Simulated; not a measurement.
# Ir4Rh4As3P, r2SCAN: a self-consistent calculation at fixed positions

Program: an electronic-structure code (development build), plane waves with its own PAW datasets. The cell is a crystal's, with a point defect. It was generated, and needn't be a real material.

## Input

Lengths are in Å, energies in eV and positions fractional. Keys for the starting density, mixing and convergence are left out.

```yaml
crystal:
  lattice:
    - [5.623605, 0.076449, -0.135864]
    - [0.048391, 3.71597, -0.050021]
    - [-0.16137, -0.09386, 7.171127]
  atoms:
    - { symbol: Ir, position: [0.870203, 0.254574, 0.068906] }
    - { symbol: Ir, position: [0.624524, 0.754018, 0.556063] }
    - { symbol: Ir, position: [0.369352, 0.237741, 0.454108] }
    - { symbol: Ir, position: [0.125463, 0.725643, 0.943317] }
    - { symbol: Rh, position: [0.977742, 0.235945, 0.685809] }
    - { symbol: Rh, position: [0.52884, 0.730533, 0.176855] }
    - { symbol: Rh, position: [0.448662, 0.244482, 0.818079] }
    - { symbol: Rh, position: [0.038886, 0.781165, 0.334153] }
    - { symbol: As, position: [0.229823, 0.236527, 0.124844] }
    - { symbol: As, position: [0.248154, 0.725516, 0.620933] }
    - { symbol: P, position: [0.751522, 0.218883, 0.375157] }
    - { symbol: As, position: [0.762279, 0.760225, 0.874026] }
kpoints:
  mp_grid: { grid: [3, 5, 3], shift: [0.0, 0.0, 0.0] }
magnetization:
  spin_polarized: false
scf:
  occupations: { method: methfessel_paxton, width: 0.0255 }
  lower_state_search: "off"
hamiltonian:
  pseudopotentials: { kind: paw }
  xc: r2scan
basis:
  ecutwfc: 500
```

## Result

- Free energy: -88804.2523 eV per cell, -7400.3544 eV per atom (its zero depends on the PAW datasets)
- Energy extrapolated to zero smearing: -88804.2523 eV per cell
- Valence electrons: 186
- k-points at the start of the run: 23
- Spin: not polarised

Electrons near each atom are the smooth valence density's integral over a sphere (radii in Å: Ir 1.40, Rh 1.40, As 1.40, P 1.39). The spheres may overlap, only waves up to 11 Å⁻¹ are summed, and the values aren't ionic charges.

| Atom | Electrons |
|---|---|
| Ir 1 | 17.09 |
| Ir 2 | 16.94 |
| Ir 3 | 17.01 |
| Ir 4 | 17.13 |
| Rh 5 | 16.73 |
| Rh 6 | 16.60 |
| Rh 7 | 16.69 |
| Rh 8 | 16.79 |
| As 9 | 15.75 |
| As 10 | 15.66 |
| P 11 | 5.71 |
| As 12 | 15.55 |

Long-wave Fourier components of the smooth valence density, as its integral over the cell times exp(-iG·r), in electrons:

| h k l | d, Å | Re | Im |
|---|---|---|---|
| 0 0 1 | 7.163 | 5.10 | 7.56 |
| 1 0 0 | 5.618 | 3.28 | -13.0 |
| 1 0 -1 | 4.523 | 16.5 | 7.67 |
| 1 0 1 | 4.325 | 8.69 | 6.98 |
| 0 1 0 | 3.714 | 1.97 | 8.34 |
| 0 0 2 | 3.582 | 5.49 | -9.82 |
| 0 1 -1 | 3.332 | -5.27 | -5.15 |
| 0 1 1 | 3.263 | -0.59 | -8.19 |
| 1 1 0 | 3.135 | -7.64 | 0.21 |
| 1 0 -2 | 3.085 | 4.75 | -2.65 |
| 1 -1 0 | 3.062 | 11.8 | 2.76 |
| 1 0 2 | 2.959 | -6.20 | 1.01 |
| 1 1 -1 | 2.924 | 4.39 | -1.42 |
| 1 1 1 | 2.824 | -7.03 | -1.73 |

This state isn't known to be the ground state.
